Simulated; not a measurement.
# AuTl2B4Al6, r2SCAN: a self-consistent calculation at fixed positions

Program: an electronic-structure code (development build), plane waves with its own PAW datasets. The cell is a known structure type with other elements put in, at an estimated volume. It was generated, and needn't be a real material.

## Input

Lengths are in Å, energies in eV and positions fractional. Keys for the starting density, mixing and convergence are left out.

```yaml
crystal:
  lattice:
    - [2.015738, 3.49136, 0.0]
    - [-2.015738, 3.49136, 0.0]
    - [0.0, -2.327574, 16.206078]
  atoms:
    - { symbol: Au, position: [0.0, 0.0, 0.0] }
    - { symbol: Tl, position: [0.43416, 0.43426, 0.30258] }
    - { symbol: Tl, position: [0.56584, 0.56574, 0.69742] }
    - { symbol: B, position: [0.13521, 0.13521, 0.40563] }
    - { symbol: B, position: [0.86479, 0.86479, 0.59437] }
    - { symbol: Al, position: [0.68281, 0.68271, 0.04833] }
    - { symbol: Al, position: [0.31719, 0.31729, 0.95167] }
    - { symbol: Al, position: [0.81467, 0.81457, 0.44391] }
    - { symbol: Al, position: [0.18533, 0.18543, 0.55609] }
    - { symbol: B, position: [0.73393, 0.73383, 0.20169] }
    - { symbol: B, position: [0.26607, 0.26617, 0.79831] }
    - { symbol: Al, position: [0.05152, 0.05152, 0.15456] }
    - { symbol: Al, position: [0.94848, 0.94848, 0.84544] }
kpoints:
  mp_grid: { grid: [5, 5, 2], shift: [0.0, 0.0, 0.0] }
magnetization:
  spin_polarized: false
scf:
  occupations: { method: gaussian, width: 0.0411 }
  lower_state_search: "off"
hamiltonian:
  pseudopotentials: { kind: paw }
  xc: r2scan
basis:
  ecutwfc: 500
```

## Result

- Free energy: -39942.5384 eV per cell, -3072.5030 eV per atom (its zero depends on the PAW datasets)
- Energy extrapolated to zero smearing: -39942.5369 eV per cell
- Valence electrons: 75
- k-points at the start of the run: 26
- Spin: not polarised

Electrons near each atom are the smooth valence density's integral over a sphere (radii in Å: Au 1.40, Tl 1.40, B 1.15, Al 1.40). The spheres may overlap, only waves up to 11 Å⁻¹ are summed, and the values aren't ionic charges.

| Atom | Electrons |
|---|---|
| Au 1 | 18.56 |
| Tl 2 | 11.20 |
| Tl 3 | 11.20 |
| B 4 | 2.44 |
| B 5 | 2.44 |
| Al 6 | 2.50 |
| Al 7 | 2.50 |
| Al 8 | 1.97 |
| Al 9 | 1.97 |
| B 10 | 2.41 |
| B 11 | 2.41 |
| Al 12 | 2.06 |
| Al 13 | 2.06 |

Long-wave Fourier components of the smooth valence density, as its integral over the cell times exp(-iG·r), in electrons:

| h k l | d, Å | Re | Im |
|---|---|---|---|
| 0 0 1 | 16.206 | 10.6 | 0.00 |
| 0 0 2 | 8.103 | 2.51 | 0.00 |
| 0 0 3 | 5.402 | 27.8 | 0.00 |
| 0 0 4 | 4.051 | 16.9 | 0.00 |
| 0 1 0 | 3.482 | 1.89 | 0.00 |
| 1 0 0 | 3.482 | 1.90 | 0.00 |
| 1 1 -1 | 3.482 | 1.90 | 0.00 |
| 0 1 -1 | 3.456 | 19.2 | 0.00 |
| 1 0 -1 | 3.456 | 19.2 | 0.00 |
| 1 1 0 | 3.456 | 19.2 | 0.00 |
| 0 1 1 | 3.356 | 11.5 | 0.00 |
| 1 0 1 | 3.356 | 11.5 | 0.00 |
| 1 1 -2 | 3.356 | 11.5 | 0.00 |
| 0 1 -2 | 3.286 | 16.8 | 0.00 |

This state isn't known to be the ground state.
